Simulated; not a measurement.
# Yb2B2Ge6, PBE +U: a self-consistent calculation at fixed positions

Program: an electronic-structure code (development build), plane waves with its own PAW datasets. The cell is a known structure type with other elements put in, then strained and with its atoms displaced. It was generated, and needn't be a real material.

## Input

Lengths are in Å, energies in eV and positions fractional. Keys for the starting density, mixing and convergence are left out.

```yaml
crystal:
  lattice:
    - [2.808103, 4.875356, 0.064982]
    - [-2.972717, 4.970396, -0.032729]
    - [0.162788, -3.26135, 6.397093]
  atoms:
    - { symbol: Yb, position: [0.998269, 0.999685, 0.996322] }
    - { symbol: Yb, position: [0.502429, 0.508368, 0.506249] }
    - { symbol: B, position: [0.249194, 0.24485, 0.749538] }
    - { symbol: B, position: [0.748963, 0.753294, 0.252617] }
    - { symbol: Ge, position: [0.528913, 0.250166, 0.751877] }
    - { symbol: Ge, position: [0.969068, 0.526558, 0.743599] }
    - { symbol: Ge, position: [0.259575, 0.969484, 0.753304] }
    - { symbol: Ge, position: [0.470962, 0.74693, 0.248647] }
    - { symbol: Ge, position: [0.028769, 0.472791, 0.250226] }
    - { symbol: Ge, position: [0.751143, 0.029337, 0.253437] }
kpoints:
  mp_grid: { grid: [4, 4, 3], shift: [0.5, 0.0, 0.5] }
magnetization:
  spin_polarized: true
scf:
  occupations: { method: fermi_dirac }
hamiltonian:
  pseudopotentials: { kind: paw }
  xc: pbe
  hubbard:
    projectors: all-electron-ortho-atomic
    sites: [{ species: Yb, l: f, u_eff: 6.9 }]
basis:
  ecutwfc: 420
```

## Result

- Free energy: -53649.6231 eV per cell, -5364.9623 eV per atom (its zero depends on the PAW datasets)
- Energy extrapolated to zero smearing: -53649.5187 eV per cell
- Valence electrons: 138
- k-points at the start of the run: 24
- Spin: collinear, with every site's spin moment under 0.01 μB

Electrons near each atom are the smooth valence density's integral over a sphere (radii in Å: Yb 1.40, B 1.15, Ge 1.40). The spheres may overlap, only waves up to 11 Å⁻¹ are summed, and the values aren't ionic charges.

| Atom | Electrons |
|---|---|
| Yb 1 | 22.58 |
| Yb 2 | 22.62 |
| B 3 | 4.86 |
| B 4 | 4.84 |
| Ge 5 | 13.63 |
| Ge 6 | 13.56 |
| Ge 7 | 13.68 |
| Ge 8 | 13.63 |
| Ge 9 | 13.54 |
| Ge 10 | 13.59 |

Long-wave Fourier components of the smooth valence density, as its integral over the cell times exp(-iG·r), in electrons:

| h k l | d, Å | Re | Im |
|---|---|---|---|
| 0 0 1 | 6.405 | -0.32 | 1.36 |
| 0 1 0 | 4.858 | -0.17 | 1.15 |
| 1 0 0 | 4.795 | -0.66 | 0.70 |
| 1 1 -1 | 4.759 | -0.12 | 0.83 |
| 0 1 -1 | 4.522 | 20.8 | -0.96 |
| 1 1 0 | 4.393 | 20.1 | -1.42 |
| 1 0 -1 | 4.316 | 19.6 | 0.41 |
| 1 0 1 | 3.491 | 52.1 | -1.64 |
| 0 1 1 | 3.438 | 53.0 | -1.03 |
| 1 1 -2 | 3.425 | 53.0 | -1.01 |
| 0 0 2 | 3.203 | -29.2 | -0.38 |
| 0 1 -2 | 3.098 | -0.32 | -2.79 |
| 1 1 1 | 3.040 | 1.10 | 1.28 |
| 1 0 -2 | 2.980 | 0.57 | -0.92 |

This state isn't known to be the ground state.
